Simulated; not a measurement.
# Sr4Sn2S8Se, PBE: a self-consistent calculation at fixed positions

Program: an electronic-structure code (development build), plane waves with its own PAW datasets. The cell is a crystal's, with a point defect. It was generated, and needn't be a real material.

## Input

Lengths are in Å, energies in eV and positions fractional. Keys for the starting density, mixing and convergence are left out.

```yaml
crystal:
  lattice:
    - [-10.227824, -0.017393, -0.125213]
    - [0.036464, -5.194246, 3.821269]
    - [0.054439, 5.187248, 3.811307]
  atoms:
    - { symbol: Sr, position: [0.006901, 0.206522, 0.224721] }
    - { symbol: Sr, position: [0.485679, 0.20286, 0.217605] }
    - { symbol: Sr, position: [0.755895, 0.476513, 0.852078] }
    - { symbol: Sr, position: [0.234456, 0.84535, 0.441159] }
    - { symbol: Sn, position: [0.746444, 0.9221, 0.438024] }
    - { symbol: Sn, position: [0.253119, 0.470374, 0.932379] }
    - { symbol: S, position: [0.95345, 0.080011, 0.633589] }
    - { symbol: S, position: [0.042467, 0.656135, 0.084163] }
    - { symbol: S, position: [0.556834, 0.100116, 0.665982] }
    - { symbol: S, position: [0.444586, 0.640205, 0.09391] }
    - { symbol: S, position: [0.751253, 0.531623, 0.388323] }
    - { symbol: S, position: [0.252208, 0.374683, 0.501337] }
    - { symbol: S, position: [0.743348, 0.950242, 0.101245] }
    - { symbol: S, position: [0.264373, 0.092449, 0.953793] }
    - { symbol: Se, position: [0.066152, 0.51652, 0.685089] }
kpoints:
  mp_grid: { grid: [2, 3, 3], shift: [0.5, 0.0, 0.5] }
magnetization:
  spin_polarized: false
scf:
  occupations: { method: gaussian, width: 0.1148 }
  lower_state_search: "off"
hamiltonian:
  pseudopotentials: { kind: paw }
  xc: pbe
basis:
  ecutwfc: 420
```

## Result

- Free energy: -38926.1574 eV per cell, -2595.0772 eV per atom (its zero depends on the PAW datasets)
- Energy extrapolated to zero smearing: -38926.1574 eV per cell
- Valence electrons: 132
- k-points at the start of the run: 9
- Spin: not polarised

Electrons near each atom are the smooth valence density's integral over a sphere (radii in Å: Sr 1.40, Sn 1.40, S 1.32, Se 1.40). The spheres may overlap, only waves up to 11 Å⁻¹ are summed, and the values aren't ionic charges.

| Atom | Electrons |
|---|---|
| Sr 1 | 8.00 |
| Sr 2 | 8.01 |
| Sr 3 | 7.96 |
| Sr 4 | 7.97 |
| Sn 5 | 12.44 |
| Sn 6 | 12.39 |
| S 7 | 5.28 |
| S 8 | 5.35 |
| S 9 | 5.24 |
| S 10 | 5.33 |
| S 11 | 5.30 |
| S 12 | 5.41 |
| S 13 | 5.46 |
| S 14 | 5.32 |
| Se 15 | 15.18 |

Long-wave Fourier components of the smooth valence density, as its integral over the cell times exp(-iG·r), in electrons:

| h k l | d, Å | Re | Im |
|---|---|---|---|
| 1 0 0 | 10.226 | 14.3 | -7.12 |
| 0 1 0 | 6.154 | -11.3 | -6.00 |
| 0 0 1 | 6.143 | -3.19 | -0.35 |
| 1 0 -1 | 5.316 | -15.0 | -22.7 |
| 1 -1 0 | 5.314 | -7.43 | 15.7 |
| 1 1 0 | 5.233 | -17.5 | 21.2 |
| 1 0 1 | 5.216 | 0.99 | -0.19 |
| 0 1 -1 | 5.191 | -17.3 | 15.8 |
| 2 0 0 | 5.113 | -16.3 | -9.67 |
| 1 1 -1 | 4.635 | 6.62 | 7.78 |
| 1 -1 1 | 4.622 | 3.83 | -15.3 |
| 2 0 -1 | 3.972 | -6.29 | 8.03 |
| 2 -1 0 | 3.967 | -2.97 | 19.8 |
| 2 1 0 | 3.899 | 2.27 | -5.62 |

This state isn't known to be the ground state.
